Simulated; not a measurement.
# Tm3Pd3Zn3, r2SCAN: a self-consistent calculation at fixed positions

Program: an electronic-structure code (development build), plane waves with its own PAW datasets. The cell is a slab in vacuum. It was generated, and needn't be a real material.

## Input

Lengths are in Å, energies in eV and positions fractional. Keys for the starting density, mixing and convergence are left out.

```yaml
crystal:
  lattice:
    - [7.159779, 0.0, 0.0]
    - [-0.028442, 3.82278, 0.0]
    - [0.0, 0.0, 21.59944523]
  atoms:
    - { symbol: Tm, position: [0.64696, 0.513895, 0.49087248] }
    - { symbol: Tm, position: [0.144944, 0.513136, 0.44092745] }
    - { symbol: Tm, position: [0.021866, 0.553912, 0.60237766] }
    - { symbol: Pd, position: [0.435816, 0.551857, 0.60427257] }
    - { symbol: Zn, position: [0.814978, 0.015892, 0.39352863] }
    - { symbol: Zn, position: [0.317933, 0.032759, 0.5377688] }
    - { symbol: Zn, position: [0.665976, 0.045951, 0.60647137] }
    - { symbol: Pd, position: [0.440239, 0.000268, 0.41905593] }
    - { symbol: Pd, position: [0.939866, 0.023526, 0.51151231] }
kpoints:
  mp_grid: { grid: [3, 5, 1], shift: [0.5, 0.5, 0.0] }
magnetization:
  spin_polarized: false
scf:
  occupations: { method: fermi_dirac }
  lower_state_search: standard
hamiltonian:
  pseudopotentials: { kind: paw }
  xc: r2scan
efield:
  axis: 3
  dipole_correction: true
  amplitude: -0.058
basis:
  ecutwfc: 500
```

## Result

- Free energy: -69702.4298 eV per cell, -7744.7144 eV per atom (its zero depends on the PAW datasets)
- Energy extrapolated to zero smearing: -69701.9320 eV per cell
- Valence electrons: 159
- k-points at the start of the run: 8
- Spin: not polarised

Electrons near each atom are the smooth valence density's integral over a sphere (radii in Å: Tm 1.40, Pd 1.40, Zn 1.40). The spheres may overlap, only waves up to 11 Å⁻¹ are summed, and the values aren't ionic charges.

| Atom | Electrons |
|---|---|
| Tm 1 | 20.96 |
| Tm 2 | 20.92 |
| Tm 3 | 20.90 |
| Pd 4 | 17.39 |
| Zn 5 | 11.08 |
| Zn 6 | 11.43 |
| Zn 7 | 11.27 |
| Pd 8 | 17.31 |
| Pd 9 | 17.49 |

Long-wave Fourier components of the smooth valence density, as the integral over the cell of the density times exp(-iG·r), in electrons:

| h k l | d, Å | Re | Im |
|---|---|---|---|
| 0 0 1 | 21.599 | -140 | 10.4 |
| 0 0 2 | 10.800 | 91.0 | -13.6 |
| 0 0 3 | 7.200 | -32.5 | 6.95 |
| 1 0 0 | 7.160 | -0.21 | 0.56 |
| 1 0 1 | 6.796 | -0.39 | 0.19 |
| 1 0 -1 | 6.796 | -0.29 | -0.81 |
| 1 0 2 | 5.967 | 2.74 | -1.13 |
| 1 0 -2 | 5.967 | 0.60 | 1.65 |
| 0 0 4 | 5.400 | -13.8 | 6.65 |
| 1 0 3 | 5.077 | -6.25 | 0.55 |
| 1 0 -3 | 5.077 | 0.26 | -4.49 |
| 0 0 5 | 4.320 | 34.4 | -20.3 |
| 1 0 4 | 4.311 | 9.34 | 3.45 |
| 1 0 -4 | 4.311 | -2.14 | 9.82 |

This state isn't known to be the ground state. Spin polarisation was switched off, and a magnetic state may lie much lower.
